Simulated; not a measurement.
# C3OH3, a composed functional: a self-consistent calculation at fixed positions

Program: an electronic-structure code (development build), plane waves with its own PAW datasets. The system is an isolated atom, molecule or cluster in a periodic box.

## Input

Lengths are in Å, energies in eV and positions fractional. Keys for the starting density, mixing and convergence are left out.

```yaml
crystal:
  lattice:
    - [10.873816, 0.0, 0.0]
    - [0.0, 10.508713, 0.0]
    - [0.0, 0.0, 11.955175]
  atoms:
    - { symbol: C, position: [0.447921839, 0.527009039, 0.599018386] }
    - { symbol: C, position: [0.498147323, 0.472716887, 0.509347724] }
    - { symbol: C, position: [0.589060012, 0.546190991, 0.439211042], spin: 1.0 }
    - { symbol: O, position: [0.616856749, 0.501826926, 0.347666015] }
    - { symbol: H, position: [0.47068509, 0.623723625, 0.620358091] }
    - { symbol: H, position: [0.383143251, 0.472675118, 0.652333985] }
    - { symbol: H, position: [0.472796292, 0.376276375, 0.490386702] }
kpoints:
  mp_grid: { grid: [1, 1, 1], shift: [0, 0, 0] }
magnetization:
  spin_polarized: true
scf:
  occupations: { method: fermi_dirac }
hamiltonian:
  pseudopotentials: { kind: paw }
  xc: { exchange: pbe, correlation: pbe, exx: { coeff: 0.08 } }
basis:
  ecutwfc: 420
```

## Result

- Free energy: -1364.6665 eV per cell, -194.9524 eV per atom (its zero depends on the PAW datasets)
- Valence electrons: 21
- k-points at the start of the run: 1
- Spin: collinear
- Total spin moment of the cell: about 1.0 μB

Electrons near each atom are the smooth valence density's integral over a sphere (radii in Å: C 1.06, O 0.95, H 0.66). The spheres may overlap, only waves up to 11 Å⁻¹ are summed, and the values aren't ionic charges. The spin moments are the program's own, from other spheres that don't overlap.

| Atom | Electrons | Spin moment, μB |
|---|---|---|
| C 1 | 4.55 | -0.01 |
| C 2 | 4.63 | 0.04 |
| C 3 | 4.67 | 0.14 |
| O 4 | 5.85 | 0.18 |
| H 5 | 0.88 | 0.00 |
| H 6 | 0.85 | 0.00 |
| H 7 | 0.88 | 0.01 |

Long-wave Fourier components of the smooth valence density, as its integral over the cell times exp(-iG·r), in electrons:

| h k l | d, Å | Re | Im |
|---|---|---|---|
| 0 0 1 | 11.955 | -16.1 | -2.54 |
| 1 0 0 | 10.874 | -17.6 | 3.84 |
| 0 1 0 | 10.509 | -19.3 | 1.03 |
| 1 0 1 | 8.044 | 19.0 | -1.09 |
| 1 0 -1 | 8.044 | 8.56 | -3.75 |
| 0 1 1 | 7.893 | 14.5 | 1.94 |
| 0 1 -1 | 7.893 | 15.0 | -3.28 |
| 1 1 0 | 7.557 | 15.7 | -4.50 |
| 1 -1 0 | 7.557 | 16.6 | -2.94 |
| 1 1 1 | 6.388 | -16.8 | 1.71 |
| 1 1 -1 | 6.388 | -7.47 | 3.87 |
| 1 -1 1 | 6.388 | -18.3 | 0.07 |
| 1 -1 -1 | 6.388 | -7.79 | 3.66 |
| 0 0 2 | 5.978 | 5.70 | 2.31 |

This state isn't known to be the ground state.
